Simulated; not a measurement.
# K2NaF6Cr, PBE +U: a self-consistent calculation at fixed positions

Program: an electronic-structure code (development build), plane waves with its own PAW datasets. The cell is a known structure type with other elements put in, at an estimated volume. It was generated, and needn't be a real material.

## Input

Lengths are in Å, energies in eV and positions fractional. Keys for the starting density, mixing and convergence are left out.

```yaml
crystal:
  lattice:
    - [0.0, 4.231291, 4.231291]
    - [4.231291, 0.0, 4.231291]
    - [4.231291, 4.231291, 0.0]
  atoms:
    - { symbol: K, position: [0.25, 0.25, 0.25] }
    - { symbol: K, position: [0.75, 0.75, 0.75] }
    - { symbol: Na, position: [0.5, 0.5, 0.5] }
    - { symbol: F, position: [0.76, 0.24, 0.24] }
    - { symbol: F, position: [0.24, 0.76, 0.24] }
    - { symbol: F, position: [0.24, 0.76, 0.76] }
    - { symbol: F, position: [0.76, 0.24, 0.76] }
    - { symbol: F, position: [0.24, 0.24, 0.76] }
    - { symbol: F, position: [0.76, 0.76, 0.24] }
    - { symbol: Cr, position: [0.0, 0.0, 0.0], spin: 3.0 }
kpoints:
  mp_grid: { grid: [4, 4, 4], shift: [0.0, 0.0, 0.0] }
magnetization:
  spin_polarized: true
scf:
  occupations: { method: tetrahedron }
hamiltonian:
  pseudopotentials: { kind: paw }
  xc: pbe
  hubbard:
    projectors: all-electron-ortho-atomic
    sites: [{ species: Cr, l: d, u_eff: 6.86 }]
    double_counting: amf
basis:
  ecutwfc: 420
```

## Result

- Free energy: -12804.8325 eV per cell, -1280.4832 eV per atom (its zero depends on the PAW datasets)
- Valence electrons: 83
- k-points at the start of the run: 36 (the crystal's symmetry wasn't imposed)
- Spin: collinear
- Total spin moment of the cell: about 1.0 μB

Electrons near each atom are the smooth valence density's integral over a sphere (radii in Å: K 1.40, Na 1.40, F 0.96, Cr 1.40). The spheres may overlap, only waves up to 11 Å⁻¹ are summed, and the values aren't ionic charges. The spin moments are the program's own, from other spheres that don't overlap.

| Atom | Electrons | Spin moment, μB |
|---|---|---|
| K 1 | 7.80 | 0.00 |
| K 2 | 7.80 | 0.00 |
| Na 3 | 8.60 | 0.00 |
| F 4 | 6.70 | 0.02 |
| F 5 | 6.70 | 0.04 |
| F 6 | 6.70 | 0.02 |
| F 7 | 6.70 | 0.04 |
| F 8 | 6.70 | 0.02 |
| F 9 | 6.70 | 0.02 |
| Cr 10 | 13.32 | 0.72 |

Eigenvalues of the Hubbard occupation matrices (spin up; spin down):

- Cr 10 3d: 0.06 0.18 0.20 0.99 0.99; 0.08 0.08 0.23 0.25 0.99

Long-wave Fourier components of the smooth valence density, as its integral over the cell times exp(-iG·r), in electrons:

| h k l | d, Å | Re | Im |
|---|---|---|---|
| 0 0 1 | 4.886 | 6.10 | 0.00 |
| 0 1 0 | 4.886 | 6.10 | 0.00 |
| 1 0 0 | 4.886 | 6.10 | 0.00 |
| 1 1 1 | 4.886 | 6.10 | 0.00 |
| 0 1 1 | 4.231 | 18.1 | 0.00 |
| 1 0 1 | 4.231 | 18.2 | 0.00 |
| 1 1 0 | 4.231 | 18.1 | 0.00 |
| 0 1 -1 | 2.992 | 15.0 | 0.00 |
| 1 0 -1 | 2.992 | 15.0 | 0.00 |
| 1 1 2 | 2.992 | 15.0 | 0.00 |
| 1 -1 0 | 2.992 | 15.0 | 0.00 |
| 1 2 1 | 2.992 | 15.0 | 0.00 |
| 2 1 1 | 2.992 | 15.0 | 0.00 |
| 0 1 2 | 2.552 | 1.36 | 0.00 |

This state isn't known to be the ground state.
